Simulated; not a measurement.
# Co8As4, a composed functional: a self-consistent calculation at fixed positions

Program: an electronic-structure code (development build), plane waves with its own PAW datasets. The cell is a known structure type with other elements put in, at an estimated volume. It was generated, and needn't be a real material.

## Input

Lengths are in Å, energies in eV and positions fractional. Keys for the starting density, mixing and convergence are left out.

```yaml
crystal:
  lattice:
    - [6.88559, 0.0, 0.0]
    - [0.0, 5.881484, 0.0]
    - [0.0, 0.0, 3.651292]
  atoms:
    - { symbol: Co, position: [0.333, 0.97, 0.25] }
    - { symbol: Co, position: [0.667, 0.03, 0.75] }
    - { symbol: Co, position: [0.833, 0.53, 0.75] }
    - { symbol: Co, position: [0.167, 0.47, 0.25] }
    - { symbol: As, position: [0.9, 0.25, 0.25] }
    - { symbol: As, position: [0.1, 0.75, 0.75] }
    - { symbol: As, position: [0.4, 0.25, 0.75] }
    - { symbol: As, position: [0.6, 0.75, 0.25] }
    - { symbol: Co, position: [0.93, 0.862, 0.25] }
    - { symbol: Co, position: [0.07, 0.138, 0.75] }
    - { symbol: Co, position: [0.43, 0.638, 0.75] }
    - { symbol: Co, position: [0.57, 0.362, 0.25] }
kpoints:
  mp_grid: { grid: [3, 3, 5], shift: [0.5, 0.5, 0.0] }
magnetization:
  spin_polarized: false
scf:
  occupations: { method: fermi_dirac }
  lower_state_search: "off"
hamiltonian:
  pseudopotentials: { kind: paw }
  xc: { exchange: r2scan, correlation: pbe }
basis:
  ecutwfc: 500
```

## Result

- Free energy: -60502.4679 eV per cell, -5041.8723 eV per atom (its zero depends on the PAW datasets)
- Energy extrapolated to zero smearing: -60502.2194 eV per cell
- Valence electrons: 196
- k-points at the start of the run: 12
- Spin: not polarised

Electrons near each atom are the smooth valence density's integral over a sphere (radii in Å: Co 1.39, As 1.40). The spheres may overlap, only waves up to 11 Å⁻¹ are summed, and the values aren't ionic charges.

| Atom | Electrons |
|---|---|
| Co 1 | 16.72 |
| Co 2 | 16.72 |
| Co 3 | 16.72 |
| Co 4 | 16.72 |
| As 5 | 14.77 |
| As 6 | 14.77 |
| As 7 | 14.77 |
| As 8 | 14.77 |
| Co 9 | 17.24 |
| Co 10 | 17.24 |
| Co 11 | 17.24 |
| Co 12 | 17.24 |

Long-wave Fourier components of the smooth valence density, as its integral over the cell times exp(-iG·r), in electrons:

| h k l | d, Å | Re | Im |
|---|---|---|---|
| 1 1 0 | 4.472 | 5.68 | 0.00 |
| 1 -1 0 | 4.472 | 5.68 | 0.00 |
| 2 0 0 | 3.443 | 20.9 | 0.00 |
| 1 0 1 | 3.226 | 1.71 | 0.00 |
| 1 0 -1 | 3.226 | -1.71 | 0.00 |
| 2 1 0 | 2.971 | 0.19 | 0.00 |
| 2 -1 0 | 2.971 | -0.19 | 0.00 |
| 0 2 0 | 2.941 | -1.22 | 0.00 |
| 1 1 1 | 2.828 | -2.01 | 0.00 |
| 1 1 -1 | 2.828 | 2.01 | 0.00 |
| 1 -1 1 | 2.828 | 2.01 | 0.00 |
| 1 -1 -1 | 2.828 | -2.01 | 0.00 |
| 1 2 0 | 2.704 | -4.86 | 0.00 |
| 1 -2 0 | 2.704 | 4.86 | 0.00 |

This state isn't known to be the ground state.
